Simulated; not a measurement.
# F12Bi2Tl, r2SCAN: a self-consistent calculation at fixed positions

Program: an electronic-structure code (development build), plane waves with its own PAW datasets. The cell is a known structure type with other elements put in, then strained and with its atoms displaced. It was generated, and needn't be a real material.

## Input

Lengths are in Å, energies in eV and positions fractional. Keys for the starting density, mixing and convergence are left out.

```yaml
crystal:
  lattice:
    - [5.587407, -0.239483, 0.049256]
    - [2.284937, 5.136436, -0.013822]
    - [0.154928, 2.306946, 8.424153]
  atoms:
    - { symbol: F, position: [0.340592, 0.239396, 0.208137] }
    - { symbol: F, position: [0.662851, 0.737274, 0.783038] }
    - { symbol: F, position: [0.091105, 0.82648, 0.265342] }
    - { symbol: F, position: [0.85284, 0.23367, 0.702556] }
    - { symbol: F, position: [0.669498, 0.754906, 0.130183] }
    - { symbol: F, position: [0.340687, 0.240014, 0.892851] }
    - { symbol: F, position: [0.801138, 0.230051, 0.386436] }
    - { symbol: F, position: [0.202668, 0.819218, 0.630622] }
    - { symbol: Bi, position: [0.75809, 0.005, 0.248152] }
    - { symbol: Bi, position: [0.270268, 0.956852, 0.760034] }
    - { symbol: F, position: [0.681181, 0.759895, 0.450605] }
    - { symbol: F, position: [0.29913, 0.252129, 0.584371] }
    - { symbol: F, position: [0.808027, 0.242998, 0.023948] }
    - { symbol: F, position: [0.230846, 0.746958, 0.95737] }
    - { symbol: Tl, position: [0.539123, 0.46593, 0.48817] }
kpoints:
  mp_grid: { grid: [4, 4, 2], shift: [0.0, 0.0, 0.5] }
magnetization:
  spin_polarized: false
scf:
  occupations: { method: fermi_dirac }
  lower_state_search: "off"
hamiltonian:
  pseudopotentials: { kind: paw }
  xc: r2scan
basis:
  ecutwfc: 500
```

## Result

- Free energy: -45985.0609 eV per cell, -3065.6707 eV per atom (its zero depends on the PAW datasets)
- Energy extrapolated to zero smearing: -45985.0311 eV per cell
- Valence electrons: 127
- k-points at the start of the run: 16
- Spin: not polarised

Electrons near each atom are the smooth valence density's integral over a sphere (radii in Å: F 0.96, Bi 1.40, Tl 1.40). The spheres may overlap, only waves up to 11 Å⁻¹ are summed, and the values aren't ionic charges.

| Atom | Electrons |
|---|---|
| F 1 | 6.59 |
| F 2 | 6.66 |
| F 3 | 6.87 |
| F 4 | 6.67 |
| F 5 | 6.64 |
| F 6 | 6.56 |
| F 7 | 6.82 |
| F 8 | 7.05 |
| Bi 9 | 13.35 |
| Bi 10 | 14.00 |
| F 11 | 6.76 |
| F 12 | 6.76 |
| F 13 | 6.60 |
| F 14 | 6.72 |
| Tl 15 | 11.34 |

Long-wave Fourier components of the smooth valence density, as its integral over the cell times exp(-iG·r), in electrons:

| h k l | d, Å | Re | Im |
|---|---|---|---|
| 0 0 1 | 8.437 | -8.44 | 0.96 |
| 1 0 0 | 5.184 | -12.4 | 3.83 |
| 0 1 0 | 5.052 | 20.4 | -0.90 |
| 0 1 1 | 4.933 | 6.37 | 1.02 |
| 1 0 -1 | 4.592 | -20.1 | -2.60 |
| 1 1 0 | 4.575 | 13.3 | -4.41 |
| 1 1 1 | 4.323 | 18.6 | 2.40 |
| 1 0 1 | 4.261 | 29.5 | -8.11 |
| 0 0 2 | 4.219 | -12.8 | -1.27 |
| 0 1 -1 | 3.911 | 7.45 | 4.00 |
| 1 1 -1 | 3.776 | -31.9 | 0.96 |
| 0 1 2 | 3.750 | -29.2 | -7.99 |
| 1 0 -2 | 3.415 | -4.87 | 4.44 |
| 1 1 2 | 3.384 | 6.69 | 1.93 |

This state isn't known to be the ground state.
